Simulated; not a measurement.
# Sr2MnO6, r2SCAN: a self-consistent calculation at fixed positions

Program: an electronic-structure code (development build), plane waves with its own PAW datasets. The cell is a crystal's, with a point defect. It was generated, and needn't be a real material.

## Input

Lengths are in Å, energies in eV and positions fractional. Keys for the starting density, mixing and convergence are left out.

```yaml
crystal:
  lattice:
    - [-0.015333, 5.458731, 0.003694]
    - [5.456702, -0.015333, 0.000484]
    - [2.720333, 2.719012, -3.968448]
  atoms:
    - { symbol: Sr, position: [0.253966, 0.754142, 0.487733] }
    - { symbol: Sr, position: [0.751029, 0.269916, 0.478858] }
    - { symbol: Mn, position: [0.508704, 0.508101, 0.988201] }
    - { symbol: O, position: [0.78199, 0.781193, 0.455872] }
    - { symbol: O, position: [0.236494, 0.244937, 0.538466] }
    - { symbol: O, position: [0.255608, 0.247337, 0.966618] }
    - { symbol: O, position: [0.270091, 0.779866, 0.944566] }
    - { symbol: O, position: [0.77699, 0.782302, 0.959037] }
    - { symbol: O, position: [0.783847, 0.269425, 0.952801] }
kpoints:
  mp_grid: { grid: [4, 4, 5], shift: [0.0, 0.0, 0.0] }
magnetization:
  spin_polarized: false
scf:
  occupations: { method: fermi_dirac }
  lower_state_search: "off"
hamiltonian:
  pseudopotentials: { kind: paw }
  xc: r2scan
total_charge: -2
basis:
  ecutwfc: 500
```

## Result

- Free energy: -14407.3985 eV per cell, -1600.8221 eV per atom (its zero depends on the PAW datasets)
- Energy extrapolated to zero smearing: -14407.2686 eV per cell
- Valence electrons: 73
- k-points at the start of the run: 42
- Spin: not polarised

Electrons near each atom are the smooth valence density's integral over a sphere (radii in Å: Sr 1.40, Mn 1.40, O 0.95). The spheres may overlap, only waves up to 11 Å⁻¹ are summed, and the values aren't ionic charges.

| Atom | Electrons |
|---|---|
| Sr 1 | 8.11 |
| Sr 2 | 8.11 |
| Mn 3 | 15.02 |
| O 4 | 5.58 |
| O 5 | 5.55 |
| O 6 | 5.56 |
| O 7 | 5.59 |
| O 8 | 5.59 |
| O 9 | 5.59 |

Long-wave Fourier components of the smooth valence density, as its integral over the cell times exp(-iG·r), in electrons:

| h k l | d, Å | Re | Im |
|---|---|---|---|
| 1 0 0 | 4.501 | -9.68 | 0.46 |
| 0 1 0 | 4.498 | -10.2 | 0.45 |
| 0 1 1 | 4.497 | -9.45 | -0.27 |
| 1 0 1 | 4.495 | -9.34 | -0.10 |
| 0 0 1 | 3.970 | 9.46 | 5.07 |
| 1 -1 0 | 3.870 | 10.1 | -0.47 |
| 1 1 1 | 3.848 | 10.0 | -2.18 |
| 1 -1 -1 | 2.772 | 10.1 | -0.38 |
| 1 -1 1 | 2.770 | 9.83 | 0.98 |
| 1 1 0 | 2.765 | 9.65 | -1.67 |
| 1 1 2 | 2.762 | 9.70 | 2.66 |
| 2 0 1 | 2.729 | 9.46 | -0.66 |
| 0 2 1 | 2.728 | 9.48 | -2.36 |
| 1 0 -1 | 2.383 | -10.9 | 1.06 |

This state isn't known to be the ground state.
